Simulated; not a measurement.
# Pd2O2, PBE +U: a self-consistent calculation at fixed positions

Program: an electronic-structure code (development build), plane waves with its own PAW datasets. The cell is a known structure type with other elements put in, at an estimated volume. It was generated, and needn't be a real material.

## Input

Lengths are in Å, energies in eV and positions fractional. Keys for the starting density, mixing and convergence are left out.

```yaml
crystal:
  lattice:
    - [2.45947936, 2.45947936, 0.0]
    - [-2.45947936, 2.45947936, 0.0]
    - [0.0, 0.0, 4.91895873]
  atoms:
    - { symbol: Pd, position: [0.0, 0.0, 0.0], spin: 2.0 }
    - { symbol: Pd, position: [0.5, 0.5, 0.5], spin: 2.0 }
    - { symbol: O, position: [0.5, 0.0, 0.25] }
    - { symbol: O, position: [0.0, 0.5, 0.75] }
kpoints:
  mp_grid: { grid: [5, 5, 4], shift: [0.5, 0.5, 0.5] }
magnetization:
  spin_polarized: true
scf:
  occupations: { method: fermi_dirac, width: 0.0704 }
hamiltonian:
  pseudopotentials: { kind: paw }
  xc: pbe
  hubbard:
    projectors: all-electron-ortho-atomic
    sites: [{ species: Pd, l: d, u_eff: 2.25 }]
basis:
  ecutwfc: 420
```

## Result

- Free energy: -15072.7685 eV per cell, -3768.1921 eV per atom (its zero depends on the PAW datasets)
- Energy extrapolated to zero smearing: -15072.7382 eV per cell
- Valence electrons: 48
- k-points at the start of the run: 12
- Spin: collinear
- Total spin moment of the cell: about 2.9 μB

Electrons near each atom are the smooth valence density's integral over a sphere (radii in Å: Pd 1.40, O 0.95). The spheres may overlap, only waves up to 11 Å⁻¹ are summed, and the values aren't ionic charges. The spin moments are the program's own, from other spheres that don't overlap.

| Atom | Electrons | Spin moment, μB |
|---|---|---|
| Pd 1 | 17.18 | 0.80 |
| Pd 2 | 17.18 | 0.80 |
| O 3 | 5.52 | 0.48 |
| O 4 | 5.52 | 0.48 |

Long-wave Fourier components of the smooth valence density, as the integral over the cell of the density times exp(-iG·r), in electrons:

| h k l | d, Å | Re | Im |
|---|---|---|---|
| 0 1 1 | 2.840 | 22.2 | -8.45 |
| 0 1 -1 | 2.840 | 22.2 | 8.45 |
| 1 0 1 | 2.840 | 22.2 | 8.45 |
| 1 0 -1 | 2.840 | 22.2 | -8.45 |
| 0 0 2 | 2.459 | 11.9 | 0.00 |
| 1 1 0 | 2.459 | 11.9 | 0.00 |
| 1 -1 0 | 2.459 | 11.9 | 0.00 |
| 1 1 2 | 1.739 | 16.5 | 0.00 |
| 1 1 -2 | 1.739 | 16.5 | 0.00 |
| 1 -1 2 | 1.739 | 16.5 | 0.00 |
| 1 -1 -2 | 1.739 | 16.5 | 0.00 |
| 0 2 0 | 1.739 | 16.5 | 0.00 |
| 2 0 0 | 1.739 | 16.5 | 0.00 |
| 0 1 3 | 1.483 | 8.28 | 3.41 |

This state isn't known to be the ground state.
